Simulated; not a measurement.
# GdH2, a composed functional: a self-consistent calculation at fixed positions

Program: an electronic-structure code (development build), plane waves with its own PAW datasets. The cell is strained, with displaced atoms. It was generated, and needn't be a real material.

## Input

Lengths are in Å, energies in eV and positions fractional. Keys for the starting density, mixing and convergence are left out.

```yaml
crystal:
  lattice:
    - [0.021639, 2.684773, 2.677119]
    - [2.73675, -0.024715, 2.723473]
    - [2.737661, 2.732038, -0.025627]
  atoms:
    - { symbol: Gd, position: [0.032825, 0.992941, 0.008422], spin: 7.0 }
    - { symbol: H, position: [0.320475, 0.263317, 0.236992], spin: 0.0 }
    - { symbol: H, position: [0.730475, 0.797012, 0.632838], spin: 0.0 }
kpoints:
  mp_grid: { grid: [4, 3, 3], shift: [0, 0, 0] }
magnetization:
  spin_polarized: true
scf:
  occupations: { method: fermi_dirac, width: 0.1065 }
hamiltonian:
  pseudopotentials: { kind: paw }
  xc:
    exchange: pbe
    correlation: pbe
    exx: [{ coeff: 0.225, omega: 1.167 }, { coeff: 0.062 }]
basis:
  ecutwfc: 420
```

## Result

The hybrid ran on the mesh above. Its free energy and density were then corrected to a 6×6×6 mesh, by adding the change that a PBE run showed between the two meshes.

- Free energy: -9367.2791 eV per cell, -3122.4264 eV per atom (its zero depends on the PAW datasets)
- Valence electrons: 20
- k-points at the start of the run: 19
- Spin: collinear
- Total spin moment of the cell: about 7.3 μB

Electrons near each atom are the smooth valence density's integral over a sphere (radii in Å: Gd 1.40, H 0.66). The spheres may overlap, only waves up to 11 Å⁻¹ are summed, and the values aren't ionic charges. The spin moments are the program's own, from other spheres that don't overlap.

| Atom | Electrons | Spin moment, μB |
|---|---|---|
| Gd 1 | 15.66 | 6.75 |
| H 2 | 0.67 | -0.01 |
| H 3 | 0.69 | -0.01 |

Long-wave Fourier components of the smooth valence density, as the integral over the cell of the density times exp(-iG·r), in electrons:

| h k l | d, Å | Re | Im |
|---|---|---|---|
| 0 0 1 | 3.169 | 10.3 | -0.76 |
| 0 1 0 | 3.168 | 11.0 | 0.45 |
| 1 1 1 | 3.129 | 11.2 | -2.25 |
| 1 0 0 | 3.096 | 9.94 | -2.09 |
| 0 1 1 | 2.726 | 8.21 | -0.39 |
| 1 0 1 | 2.720 | 8.09 | -2.76 |
| 1 1 0 | 2.712 | 8.08 | -1.05 |
| 0 1 -1 | 1.947 | 6.93 | 0.10 |
| 1 1 2 | 1.934 | 6.55 | -1.33 |
| 1 2 1 | 1.930 | 6.94 | -1.16 |
| 1 -1 0 | 1.917 | 6.76 | -1.48 |
| 1 0 -1 | 1.915 | 6.76 | -1.43 |
| 2 1 1 | 1.896 | 6.10 | -2.51 |
| 1 0 2 | 1.655 | 4.77 | -1.07 |

This state isn't known to be the ground state. The atoms' spin moments are those before the correction to the finer mesh.
